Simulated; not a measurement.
# Au4Ho4Pb2, r2SCAN: a self-consistent calculation at fixed positions

Program: an electronic-structure code (development build), plane waves with its own PAW datasets. The cell is a known structure type with other elements put in, then strained and with its atoms displaced. It was generated, and needn't be a real material.

## Input

Lengths are in Å, energies in eV and positions fractional. Keys for the starting density, mixing and convergence are left out.

```yaml
crystal:
  lattice:
    - [8.081919, 0.130936, -0.080059]
    - [0.130936, 8.083192, 0.038479]
    - [-0.037047, 0.017806, 3.740715]
  atoms:
    - { symbol: Au, position: [0.375111, 0.868656, 0.97456] }
    - { symbol: Au, position: [0.134361, 0.360237, 0.060564] }
    - { symbol: Au, position: [0.64667, 0.108454, 0.031288] }
    - { symbol: Au, position: [0.871565, 0.644973, 0.983076] }
    - { symbol: Ho, position: [0.157321, 0.684703, 0.489327] }
    - { symbol: Ho, position: [0.331593, 0.177819, 0.59344] }
    - { symbol: Ho, position: [0.821287, 0.340538, 0.533075] }
    - { symbol: Ho, position: [0.676607, 0.808936, 0.496397] }
    - { symbol: Pb, position: [0.005326, 0.002182, 0.003854] }
    - { symbol: Pb, position: [0.499423, 0.487472, 0.053829] }
kpoints:
  mp_grid: { grid: [3, 3, 5], shift: [0.5, 0.0, 0.0] }
magnetization:
  spin_polarized: false
scf:
  occupations: { method: fermi_dirac }
  lower_state_search: standard
hamiltonian:
  pseudopotentials: { kind: paw }
  xc: r2scan
basis:
  ecutwfc: 500
```

## Result

- Free energy: -121815.3232 eV per cell, -12181.5323 eV per atom (its zero depends on the PAW datasets)
- Energy extrapolated to zero smearing: -121814.5240 eV per cell
- Valence electrons: 188
- k-points at the start of the run: 23
- Spin: not polarised

Electrons near each atom are the smooth valence density's integral over a sphere (radii in Å: Au 1.40, Ho 1.40, Pb 1.40). The spheres may overlap, only waves up to 11 Å⁻¹ are summed, and the values aren't ionic charges.

| Atom | Electrons |
|---|---|
| Au 1 | 17.94 |
| Au 2 | 17.95 |
| Au 3 | 17.93 |
| Au 4 | 18.03 |
| Ho 5 | 18.90 |
| Ho 6 | 18.93 |
| Ho 7 | 18.88 |
| Ho 8 | 18.97 |
| Pb 9 | 12.07 |
| Pb 10 | 12.07 |

Long-wave Fourier components of the smooth valence density, as its integral over the cell times exp(-iG·r), in electrons:

| h k l | d, Å | Re | Im |
|---|---|---|---|
| 0 1 0 | 8.080 | 0.97 | 3.15 |
| 1 0 0 | 8.078 | 1.67 | 2.43 |
| 1 1 0 | 5.808 | -25.5 | 0.75 |
| 1 -1 0 | 5.622 | -17.9 | -3.30 |
| 0 2 0 | 4.040 | -24.5 | 2.74 |
| 2 0 0 | 4.039 | -21.1 | -1.25 |
| 0 0 1 | 3.740 | 13.0 | 2.93 |
| 1 2 0 | 3.661 | -5.36 | 0.86 |
| 2 1 0 | 3.660 | 5.65 | 2.45 |
| 1 -2 0 | 3.567 | -1.99 | 5.34 |
| 2 -1 0 | 3.567 | -7.09 | -4.07 |
| 1 0 -1 | 3.420 | -3.87 | 0.52 |
| 0 1 1 | 3.407 | 9.31 | 4.02 |
| 0 1 -1 | 3.381 | 3.51 | -8.92 |

This state isn't known to be the ground state.
